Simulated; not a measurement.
# ZrTe, r2SCAN +U: a self-consistent calculation at fixed positions

Program: an electronic-structure code (development build), plane waves with its own PAW datasets. The cell is a known structure type with other elements put in, at an estimated volume. It was generated, and needn't be a real material.

## Input

Lengths are in Å, energies in eV and positions fractional. Keys for the starting density, mixing and convergence are left out.

```yaml
crystal:
  lattice:
    - [0.0, 2.733339, 2.733339]
    - [2.733339, 0.0, 2.733339]
    - [2.733339, 2.733339, 0.0]
  atoms:
    - { symbol: Zr, position: [0.0, 0.0, 0.0] }
    - { symbol: Te, position: [0.5, 0.5, 0.5] }
kpoints:
  mp_grid: { grid: [6, 6, 6], shift: [0.0, 0.0, 0.0] }
magnetization:
  spin_polarized: false
scf:
  occupations: { method: methfessel_paxton, width: 0.0276 }
  lower_state_search: "off"
hamiltonian:
  pseudopotentials: { kind: paw }
  xc: r2scan
  hubbard:
    projectors: all-electron-ortho-atomic
    sites: [{ species: Zr, l: d, u_eff: 6.33 }]
basis:
  ecutwfc: 500
```

## Result

- Free energy: -11183.0474 eV per cell, -5591.5237 eV per atom (its zero depends on the PAW datasets)
- Energy extrapolated to zero smearing: -11183.0474 eV per cell
- Valence electrons: 28
- k-points at the start of the run: 16
- Spin: not polarised

Electrons near each atom are the smooth valence density's integral over a sphere (radii in Å: Zr 1.40, Te 1.40). The spheres may overlap, only waves up to 11 Å⁻¹ are summed, and the values aren't ionic charges.

| Atom | Electrons |
|---|---|
| Zr 1 | 10.28 |
| Te 2 | 14.72 |

Eigenvalues of the Hubbard occupation matrices (for one spin):

- Zr 1 4d: 0.29 0.29 0.38 0.38 0.38

Long-wave Fourier components of the smooth valence density, as the integral over the cell of the density times exp(-iG·r), in electrons:

| h k l | d, Å | Re | Im |
|---|---|---|---|
| 0 0 1 | 3.156 | -3.62 | 0.00 |
| 0 1 0 | 3.156 | -3.62 | 0.00 |
| 1 0 0 | 3.156 | -3.62 | 0.00 |
| 1 1 1 | 3.156 | -3.62 | 0.00 |
| 0 1 1 | 2.733 | 13.9 | 0.00 |
| 1 0 1 | 2.733 | 13.9 | 0.00 |
| 1 1 0 | 2.733 | 13.9 | 0.00 |
| 0 1 -1 | 1.933 | 8.63 | 0.00 |
| 1 0 -1 | 1.933 | 8.63 | 0.00 |
| 1 1 2 | 1.933 | 8.63 | 0.00 |
| 1 -1 0 | 1.933 | 8.63 | 0.00 |
| 1 2 1 | 1.933 | 8.63 | 0.00 |
| 2 1 1 | 1.933 | 8.63 | 0.00 |
| 1 1 -1 | 1.648 | -2.47 | 0.00 |

A later search on this cell and these settings reached a state 430 meV per atom lower, so the state above isn't the ground state.
